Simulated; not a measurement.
# F6Cs2Tl, a composed functional: a self-consistent calculation at fixed positions

Program: an electronic-structure code (development build), plane waves with its own PAW datasets. The cell is a crystal's, with a point defect. It was generated, and needn't be a real material.

## Input

Lengths are in Å, energies in eV and positions fractional. Keys for the starting density, mixing and convergence are left out.

```yaml
crystal:
  lattice:
    - [-0.095216, 4.474983, 4.769923]
    - [4.789935, -0.038497, 4.713203]
    - [4.843481, 4.471809, -0.092043]
  atoms:
    - { symbol: F, position: [0.791967, 0.182954, 0.237221] }
    - { symbol: F, position: [0.174844, 0.811766, 0.203548] }
    - { symbol: F, position: [0.226981, 0.787107, 0.80097] }
    - { symbol: F, position: [0.813174, 0.230918, 0.777941] }
    - { symbol: F, position: [0.24999, 0.136109, 0.784652] }
    - { symbol: F, position: [0.815363, 0.747924, 0.233597] }
    - { symbol: Cs, position: [0.239514, 0.284025, 0.259739] }
    - { symbol: Cs, position: [0.778118, 0.792359, 0.673503] }
    - { symbol: Tl, position: [0.473652, 0.502066, 0.582281] }
kpoints:
  mp_grid: { grid: [4, 4, 4], shift: [0.5, 0.0, 0.5] }
magnetization:
  spin_polarized: false
scf:
  occupations: { method: fermi_dirac }
  lower_state_search: "off"
hamiltonian:
  pseudopotentials: { kind: paw }
  xc: { exchange: pbe, correlation: pbe }
basis:
  ecutwfc: 420
```

## Result

- Free energy: -27632.0935 eV per cell, -3070.2326 eV per atom (its zero depends on the PAW datasets)
- Energy extrapolated to zero smearing: -27631.9181 eV per cell
- Valence electrons: 73
- k-points at the start of the run: 32
- Spin: not polarised

Electrons near each atom are the smooth valence density's integral over a sphere (radii in Å: F 0.96, Cs 1.40, Tl 1.40). The spheres may overlap, only waves up to 11 Å⁻¹ are summed, and the values aren't ionic charges.

| Atom | Electrons |
|---|---|
| F 1 | 6.49 |
| F 2 | 6.44 |
| F 3 | 6.51 |
| F 4 | 6.50 |
| F 5 | 6.47 |
| F 6 | 6.50 |
| Cs 7 | 6.68 |
| Cs 8 | 6.70 |
| Tl 9 | 10.94 |

Long-wave Fourier components of the smooth valence density, as its integral over the cell times exp(-iG·r), in electrons:

| h k l | d, Å | Re | Im |
|---|---|---|---|
| 1 0 0 | 5.489 | 2.33 | -2.14 |
| 0 0 1 | 5.485 | -4.31 | 4.10 |
| 0 1 0 | 5.411 | 1.92 | 1.60 |
| 1 1 1 | 5.351 | 6.58 | 3.46 |
| 0 1 1 | 4.862 | 11.2 | -1.42 |
| 1 1 0 | 4.786 | 13.5 | 2.18 |
| 1 0 1 | 4.492 | 13.2 | -11.3 |
| 1 0 -1 | 3.465 | 2.86 | 3.83 |
| 1 2 1 | 3.359 | 8.39 | -11.0 |
| 1 -1 0 | 3.315 | 5.48 | -3.41 |
| 0 1 -1 | 3.288 | 4.80 | 0.92 |
| 1 1 2 | 3.285 | 3.57 | -2.62 |
| 2 1 1 | 3.263 | 8.48 | -3.01 |
| 1 -1 -1 | 2.936 | -9.58 | -3.46 |

This state isn't known to be the ground state.
